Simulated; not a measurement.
# H2O2CAs2, HSE06: a self-consistent calculation at fixed positions

Program: an electronic-structure code (development build), plane waves with its own PAW datasets. The cell is a known structure type with other elements put in, then strained and with its atoms displaced. It was generated, and needn't be a real material.

## Input

Lengths are in Å, energies in eV and positions fractional. Keys for the starting density, mixing and convergence are left out.

```yaml
crystal:
  lattice:
    - [3.130033, -0.024221, 0.005869]
    - [-1.585992, 2.571304, 0.094071]
    - [0.062384, 1.190625, 33.824878]
  atoms:
    - { symbol: H, position: [0.649283, 0.280926, 0.386024] }
    - { symbol: O, position: [0.650848, 0.342115, 0.41949] }
    - { symbol: C, position: [0.999217, 0.003972, 0.46112] }
    - { symbol: O, position: [0.321878, 0.662224, 0.498632] }
    - { symbol: H, position: [0.305931, 0.700026, 0.532545] }
    - { symbol: As, position: [0.30756, 0.639428, 0.618213] }
    - { symbol: As, position: [0.688669, 0.348237, 0.617099] }
kpoints:
  mp_grid: { grid: [4, 4, 1], shift: [0, 0, 0] }
magnetization:
  spin_polarized: false
scf:
  occupations: { method: fermi_dirac }
hamiltonian:
  pseudopotentials: { kind: paw }
  xc: hse06
basis:
  ecutwfc: 420
```

## Result

The hybrid ran on the mesh above. Its free energy and density were then corrected to a 7×7×1 mesh, by adding the change that a PBE run showed between the two meshes.

- Free energy: -11100.9742 eV per cell, -1585.8535 eV per atom (its zero depends on the PAW datasets)
- Valence electrons: 48
- k-points at the start of the run: 10
- Spin: not polarised

Electrons near each atom are the smooth valence density's integral over a sphere (radii in Å: H 0.66, O 0.95, C 1.06, As 1.40). The spheres may overlap, only waves up to 11 Å⁻¹ are summed, and the values aren't ionic charges.

| Atom | Electrons |
|---|---|
| H 1 | 0.68 |
| O 2 | 5.51 |
| C 3 | 2.67 |
| O 4 | 5.52 |
| H 5 | 0.68 |
| As 6 | 18.64 |
| As 7 | 18.64 |

Long-wave Fourier components of the smooth valence density, as its integral over the cell times exp(-iG·r), in electrons:

| h k l | d, Å | Re | Im |
|---|---|---|---|
| 0 0 1 | 33.755 | -38.9 | 15.7 |
| 0 0 2 | 16.878 | 16.4 | -21.8 |
| 0 0 3 | 11.252 | 8.13 | 14.2 |
| 0 0 4 | 8.439 | -22.7 | 2.94 |
| 0 0 5 | 6.751 | 21.4 | -20.1 |
| 0 0 6 | 5.626 | -6.93 | 27.9 |
| 0 0 7 | 4.822 | -11.6 | -22.1 |
| 0 0 8 | 4.219 | 24.0 | 6.16 |
| 0 0 9 | 3.751 | -24.7 | 11.6 |
| 0 0 10 | 3.376 | 14.6 | -22.3 |
| 0 0 11 | 3.069 | -0.38 | 21.3 |
| 0 0 12 | 2.813 | -10.3 | -10.2 |
| 1 -1 0 | 2.688 | -12.3 | -0.08 |
| 1 -1 -1 | 2.687 | 11.9 | 5.74 |

This state isn't known to be the ground state.
